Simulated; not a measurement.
# Ga2Se4Cd, PBE: a self-consistent calculation at fixed positions

Program: an electronic-structure code (development build), plane waves with its own PAW datasets. The cell is a crystal's, with a point defect. It was generated, and needn't be a real material.

## Input

Lengths are in Å, energies in eV and positions fractional. Keys for the starting density, mixing and convergence are left out.

```yaml
crystal:
  lattice:
    - [0.014163, 5.380585, -0.063666]
    - [5.376615, 0.014163, -0.017559]
    - [2.712374, 2.758959, -5.255758]
  atoms:
    - { symbol: Ga, position: [0.755834, 0.179487, 0.529927] }
    - { symbol: Se, position: [0.371421, 0.461925, 0.668239] }
    - { symbol: Se, position: [0.532112, 0.124866, 0.245023] }
    - { symbol: Se, position: [0.931574, 0.825561, 0.692866] }
    - { symbol: Ga, position: [0.175189, 0.697933, 0.277146] }
    - { symbol: Se, position: [0.501252, 0.535291, 0.003582] }
    - { symbol: Cd, position: [0.992769, 0.979598, 0.038328] }
kpoints:
  mp_grid: { grid: [4, 4, 4], shift: [0.5, 0.0, 0.5] }
magnetization:
  spin_polarized: false
scf:
  occupations: { method: fermi_dirac }
  lower_state_search: "off"
hamiltonian:
  pseudopotentials: { kind: paw }
  xc: pbe
basis:
  ecutwfc: 420
```

## Result

- Free energy: -37694.2770 eV per cell, -5384.8967 eV per atom (its zero depends on the PAW datasets)
- Energy extrapolated to zero smearing: -37694.2475 eV per cell
- Valence electrons: 110
- k-points at the start of the run: 32
- Spin: not polarised

Electrons near each atom are the smooth valence density's integral over a sphere (radii in Å: Ga 1.40, Se 1.40, Cd 1.40). The spheres may overlap, only waves up to 11 Å⁻¹ are summed, and the values aren't ionic charges.

| Atom | Electrons |
|---|---|
| Ga 1 | 12.10 |
| Se 2 | 14.97 |
| Se 3 | 15.27 |
| Se 4 | 15.28 |
| Ga 5 | 12.22 |
| Se 6 | 15.44 |
| Cd 7 | 18.96 |

Long-wave Fourier components of the smooth valence density, as its integral over the cell times exp(-iG·r), in electrons:

| h k l | d, Å | Re | Im |
|---|---|---|---|
| 0 0 1 | 5.214 | 6.25 | -2.29 |
| 1 0 1 | 4.827 | -4.02 | 2.58 |
| 0 1 1 | 4.791 | -1.50 | -4.43 |
| 0 1 0 | 4.766 | 7.18 | 4.81 |
| 1 0 0 | 4.735 | -1.52 | 0.49 |
| 1 1 1 | 3.813 | 9.26 | -11.0 |
| 1 -1 0 | 3.793 | 18.2 | -3.19 |
| 1 1 2 | 3.109 | 43.6 | -38.3 |
| 1 -1 1 | 3.085 | 18.3 | 26.1 |
| 1 -1 -1 | 3.050 | 32.6 | -32.7 |
| 1 1 0 | 3.047 | 38.7 | 39.6 |
| 1 0 2 | 2.951 | 7.13 | 11.1 |
| 0 1 2 | 2.928 | 0.45 | -12.8 |
| 0 1 -1 | 2.910 | 6.65 | 19.6 |

This state isn't known to be the ground state.
